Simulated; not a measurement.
# ReO6Sr2Zn, PBE: a self-consistent calculation at fixed positions

Program: an electronic-structure code (development build), plane waves with its own PAW datasets. The cell is strained, with displaced atoms. It was generated, and needn't be a real material.

## Input

Lengths are in Å, energies in eV and positions fractional. Keys for the starting density, mixing and convergence are left out.

```yaml
crystal:
  lattice:
    - [-0.108121, 5.720152, -0.052911]
    - [5.6766, -0.108121, 0.132296]
    - [2.689315, 2.843979, -4.002412]
  atoms:
    - { symbol: Re, position: [0.521308, 0.505703, 0.980027] }
    - { symbol: O, position: [0.221247, 0.222998, 0.55074] }
    - { symbol: O, position: [0.70934, 0.71504, 0.530131] }
    - { symbol: O, position: [0.177341, 0.242065, 0.059084] }
    - { symbol: O, position: [0.306485, 0.783797, 0.98166] }
    - { symbol: O, position: [0.767896, 0.692835, 0.003575] }
    - { symbol: O, position: [0.712958, 0.222406, 0.005191] }
    - { symbol: Sr, position: [0.784939, 0.269875, 0.46499] }
    - { symbol: Sr, position: [0.234776, 0.728832, 0.487314] }
    - { symbol: Zn, position: [0.004458, 0.023875, 0.979422] }
kpoints:
  mp_grid: { grid: [4, 4, 5], shift: [0.5, 0.5, 0.5] }
magnetization:
  spin_polarized: false
scf:
  occupations: { method: fermi_dirac }
  lower_state_search: "off"
hamiltonian:
  pseudopotentials: { kind: paw }
  xc: pbe
basis:
  ecutwfc: 420
```

## Result

- Free energy: -24684.9500 eV per cell, -2468.4950 eV per atom (its zero depends on the PAW datasets)
- Energy extrapolated to zero smearing: -24684.8551 eV per cell
- Valence electrons: 83
- k-points at the start of the run: 40
- Spin: not polarised

Electrons near each atom are the smooth valence density's integral over a sphere (radii in Å: Re 1.40, O 0.95, Sr 1.40, Zn 1.40). The spheres may overlap, only waves up to 11 Å⁻¹ are summed, and the values aren't ionic charges.

| Atom | Electrons |
|---|---|
| Re 1 | 14.30 |
| O 2 | 5.71 |
| O 3 | 5.73 |
| O 4 | 5.69 |
| O 5 | 5.64 |
| O 6 | 5.75 |
| O 7 | 5.69 |
| Sr 8 | 8.09 |
| Sr 9 | 8.02 |
| Zn 10 | 12.30 |

Long-wave Fourier components of the smooth valence density, as its integral over the cell times exp(-iG·r), in electrons:

| h k l | d, Å | Re | Im |
|---|---|---|---|
| 0 1 0 | 4.744 | -2.82 | -1.75 |
| 1 0 1 | 4.705 | -2.47 | 0.96 |
| 1 0 0 | 4.628 | 0.65 | 1.47 |
| 0 1 1 | 4.542 | -1.42 | -1.03 |
| 1 -1 0 | 4.102 | 16.8 | 1.38 |
| 0 0 1 | 4.038 | 17.8 | 1.70 |
| 1 1 1 | 3.952 | 17.1 | -2.62 |
| 1 -1 1 | 2.946 | 15.7 | 3.18 |
| 2 0 1 | 2.858 | 17.1 | 0.70 |
| 1 1 0 | 2.854 | 15.5 | -10.6 |
| 0 2 1 | 2.834 | 16.7 | -0.12 |
| 1 -1 -1 | 2.814 | 13.8 | -4.04 |
| 1 1 2 | 2.796 | 14.9 | 4.25 |
| 2 -1 1 | 2.494 | 9.21 | 2.00 |

This state isn't known to be the ground state.
